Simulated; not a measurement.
# Ir2Ga2Ba, a composed functional: a self-consistent calculation at fixed positions

Program: an electronic-structure code (development build), plane waves with its own PAW datasets. The cell is a known structure type with other elements put in, at an estimated volume. It was generated, and needn't be a real material.

## Input

Lengths are in Å, energies in eV and positions fractional. Keys for the starting density, mixing and convergence are left out.

```yaml
crystal:
  lattice:
    - [0.0, 4.35183902, 0.0]
    - [4.35183902, 0.0, 0.0]
    - [2.17591951, 2.17591951, -6.30767908]
  atoms:
    - { symbol: Ir, position: [0.75, 0.25, 0.5] }
    - { symbol: Ir, position: [0.25, 0.75, 0.5] }
    - { symbol: Ga, position: [0.375, 0.375, 0.25] }
    - { symbol: Ga, position: [0.625, 0.625, 0.75] }
    - { symbol: Ba, position: [0.0, 0.0, 0.0] }
kpoints:
  mp_grid: { grid: [5, 5, 3], shift: [0.0, 0.0, 0.5] }
magnetization:
  spin_polarized: false
scf:
  occupations: { method: fermi_dirac, width: 0.0319 }
  lower_state_search: "off"
hamiltonian:
  pseudopotentials: { kind: paw }
  xc: { exchange: r2scan, correlation: pbesol }
basis:
  ecutwfc: 500
```

## Result

- Free energy: -37490.4130 eV per cell, -7498.0826 eV per atom (its zero depends on the PAW datasets)
- Energy extrapolated to zero smearing: -37490.4051 eV per cell
- Valence electrons: 70
- k-points at the start of the run: 24
- Spin: not polarised

Electrons near each atom are the smooth valence density's integral over a sphere (radii in Å: Ir 1.40, Ga 1.40, Ba 1.40). The spheres may overlap, only waves up to 11 Å⁻¹ are summed, and the values aren't ionic charges.

| Atom | Electrons |
|---|---|
| Ir 1 | 15.68 |
| Ir 2 | 15.68 |
| Ga 3 | 12.09 |
| Ga 4 | 12.09 |
| Ba 5 | 7.36 |

Long-wave Fourier components of the smooth valence density, as its integral over the cell times exp(-iG·r), in electrons:

| h k l | d, Å | Re | Im |
|---|---|---|---|
| 0 0 1 | 6.308 | -22.6 | 0.00 |
| 0 1 0 | 4.114 | -9.54 | 0.00 |
| 0 1 1 | 4.114 | -9.54 | 0.00 |
| 1 0 0 | 4.114 | -9.54 | 0.00 |
| 1 0 1 | 4.114 | -9.54 | 0.00 |
| 0 0 2 | 3.154 | 5.74 | 0.00 |
| 1 1 1 | 3.077 | 1.60 | 0.00 |
| 1 -1 0 | 3.077 | 1.63 | 0.00 |
| 0 1 2 | 3.024 | 16.3 | 0.00 |
| 0 1 -1 | 3.024 | 16.3 | 0.00 |
| 1 0 2 | 3.024 | 16.3 | 0.00 |
| 1 0 -1 | 3.024 | 16.3 | 0.00 |
| 1 1 0 | 2.766 | 21.2 | 0.00 |
| 1 1 2 | 2.766 | 21.2 | 0.00 |

This state isn't known to be the ground state.
